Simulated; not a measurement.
# Lu2Cr2O8, PBE: a self-consistent calculation at fixed positions

Program: an electronic-structure code (development build), plane waves with its own PAW datasets. The cell matches entry 1008142 of the Crystallography Open Database, at 1.007 times its volume per atom.

## Input

Lengths are in Å, energies in eV and positions fractional. Keys for the starting density, mixing and convergence are left out.

```yaml
crystal:
  lattice:
    - [-3.521474, 3.521474, 3.107035]
    - [3.521474, -3.521474, 3.107035]
    - [3.521474, 3.521474, -3.107035]
  atoms:
    - { symbol: Lu, position: [0.0, 0.0, 0.0] }
    - { symbol: Lu, position: [0.75, 0.25, 0.5] }
    - { symbol: Cr, position: [0.5, 0.5, 0.0] }
    - { symbol: Cr, position: [0.25, 0.75, 0.5] }
    - { symbol: O, position: [0.514, 0.332, 0.182] }
    - { symbol: O, position: [0.082, 0.4, 0.318] }
    - { symbol: O, position: [0.15, 0.332, 0.818] }
    - { symbol: O, position: [0.082, 0.764, 0.682] }
    - { symbol: O, position: [0.236, 0.918, 0.318] }
    - { symbol: O, position: [0.668, 0.486, 0.818] }
    - { symbol: O, position: [0.6, 0.918, 0.682] }
    - { symbol: O, position: [0.668, 0.85, 0.182] }
kpoints:
  mp_grid: { grid: [4, 4, 4], shift: [0.5, 0.5, 0.5] }
magnetization:
  spin_polarized: false
scf:
  occupations: { method: fermi_dirac }
  lower_state_search: "off"
hamiltonian:
  pseudopotentials: { kind: paw }
  xc: pbe
basis:
  ecutwfc: 420
```

## Result

- Free energy: -40770.4790 eV per cell, -3397.5399 eV per atom (its zero depends on the PAW datasets)
- Energy extrapolated to zero smearing: -40770.3293 eV per cell
- Valence electrons: 126
- k-points at the start of the run: 11
- Spin: not polarised

Electrons near each atom are the smooth valence density's integral over a sphere (radii in Å: Lu 1.40, Cr 1.40, O 0.95). The spheres may overlap, only waves up to 11 Å⁻¹ are summed, and the values aren't ionic charges.

| Atom | Electrons |
|---|---|
| Lu 1 | 22.87 |
| Lu 2 | 22.87 |
| Cr 3 | 16.83 |
| Cr 4 | 16.83 |
| O 5 | 5.77 |
| O 6 | 5.77 |
| O 7 | 5.77 |
| O 8 | 5.77 |
| O 9 | 5.77 |
| O 10 | 5.77 |
| O 11 | 5.77 |
| O 12 | 5.77 |

Long-wave Fourier components of the smooth valence density, as its integral over the cell times exp(-iG·r), in electrons:

| h k l | d, Å | Re | Im |
|---|---|---|---|
| 1 0 -1 | 4.660 | 7.31 | -7.31 |
| 0 1 0 | 4.660 | 7.31 | -7.31 |
| 0 1 -1 | 4.660 | 7.31 | 7.31 |
| 1 0 0 | 4.660 | 7.31 | 7.31 |
| 1 -1 -1 | 3.522 | 64.1 | 0.00 |
| 1 -1 1 | 3.522 | 64.1 | 0.00 |
| 1 0 -2 | 2.809 | 0.74 | 0.74 |
| 1 -2 0 | 2.809 | 0.74 | -0.74 |
| 1 -2 1 | 2.809 | 0.74 | 0.74 |
| 2 -1 0 | 2.809 | 0.74 | -0.74 |
| 2 -1 -1 | 2.809 | 0.74 | 0.74 |
| 0 1 1 | 2.809 | 0.74 | 0.74 |
| 0 1 -2 | 2.809 | 0.74 | -0.74 |
| 1 0 1 | 2.809 | 0.74 | -0.74 |

This state isn't known to be the ground state.
